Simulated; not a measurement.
# O6WSr2Pt, r2SCAN: a self-consistent calculation at fixed positions

Program: an electronic-structure code (development build), plane waves with its own PAW datasets. The cell is a known structure type with other elements put in, at an estimated volume. It was generated, and needn't be a real material.

## Input

Lengths are in Å, energies in eV and positions fractional. Keys for the starting density, mixing and convergence are left out.

```yaml
crystal:
  lattice:
    - [0.0, 3.954852, 3.954852]
    - [3.954852, 0.0, 3.954852]
    - [3.954852, 3.954852, 0.0]
  atoms:
    - { symbol: O, position: [0.75, 0.25, 0.25] }
    - { symbol: O, position: [0.25, 0.75, 0.25] }
    - { symbol: O, position: [0.25, 0.75, 0.75] }
    - { symbol: O, position: [0.75, 0.25, 0.75] }
    - { symbol: O, position: [0.25, 0.25, 0.75] }
    - { symbol: O, position: [0.75, 0.75, 0.25] }
    - { symbol: W, position: [0.0, 0.0, 0.0] }
    - { symbol: Sr, position: [0.25, 0.25, 0.25] }
    - { symbol: Sr, position: [0.75, 0.75, 0.75] }
    - { symbol: Pt, position: [0.5, 0.5, 0.5] }
kpoints:
  mp_grid: { grid: [4, 4, 4], shift: [0.0, 0.0, 0.0] }
magnetization:
  spin_polarized: false
scf:
  occupations: { method: fermi_dirac, width: 0.0191 }
  lower_state_search: "off"
hamiltonian:
  pseudopotentials: { kind: paw }
  xc: r2scan
basis:
  ecutwfc: 500
```

## Result

- Free energy: -33460.4671 eV per cell, -3346.0467 eV per atom (its zero depends on the PAW datasets)
- Energy extrapolated to zero smearing: -33460.4600 eV per cell
- Valence electrons: 88
- k-points at the start of the run: 8
- Spin: not polarised

Electrons near each atom are the smooth valence density's integral over a sphere (radii in Å: O 0.95, W 1.40, Sr 1.40, Pt 1.40). The spheres may overlap, only waves up to 11 Å⁻¹ are summed, and the values aren't ionic charges.

| Atom | Electrons |
|---|---|
| O 1 | 5.81 |
| O 2 | 5.81 |
| O 3 | 5.81 |
| O 4 | 5.81 |
| O 5 | 5.81 |
| O 6 | 5.81 |
| W 7 | 13.16 |
| Sr 8 | 8.02 |
| Sr 9 | 8.02 |
| Pt 10 | 17.81 |

Long-wave Fourier components of the smooth valence density, as its integral over the cell times exp(-iG·r), in electrons:

| h k l | d, Å | Re | Im |
|---|---|---|---|
| 0 1 0 | 4.567 | -3.95 | 0.00 |
| 1 0 0 | 4.567 | -3.95 | 0.00 |
| 0 0 1 | 4.567 | -3.95 | 0.00 |
| 1 1 1 | 4.567 | -3.95 | 0.00 |
| 1 1 0 | 3.955 | 20.5 | 0.00 |
| 0 1 1 | 3.955 | 20.5 | 0.00 |
| 1 0 1 | 3.955 | 20.5 | 0.00 |
| 0 1 -1 | 2.796 | 16.5 | 0.00 |
| 1 0 -1 | 2.796 | 16.5 | 0.00 |
| 1 2 1 | 2.796 | 16.5 | 0.00 |
| 1 -1 0 | 2.796 | 16.5 | 0.00 |
| 2 1 1 | 2.796 | 16.5 | 0.00 |
| 1 1 2 | 2.796 | 16.5 | 0.00 |
| 0 2 1 | 2.385 | -3.06 | 0.00 |

This state isn't known to be the ground state.
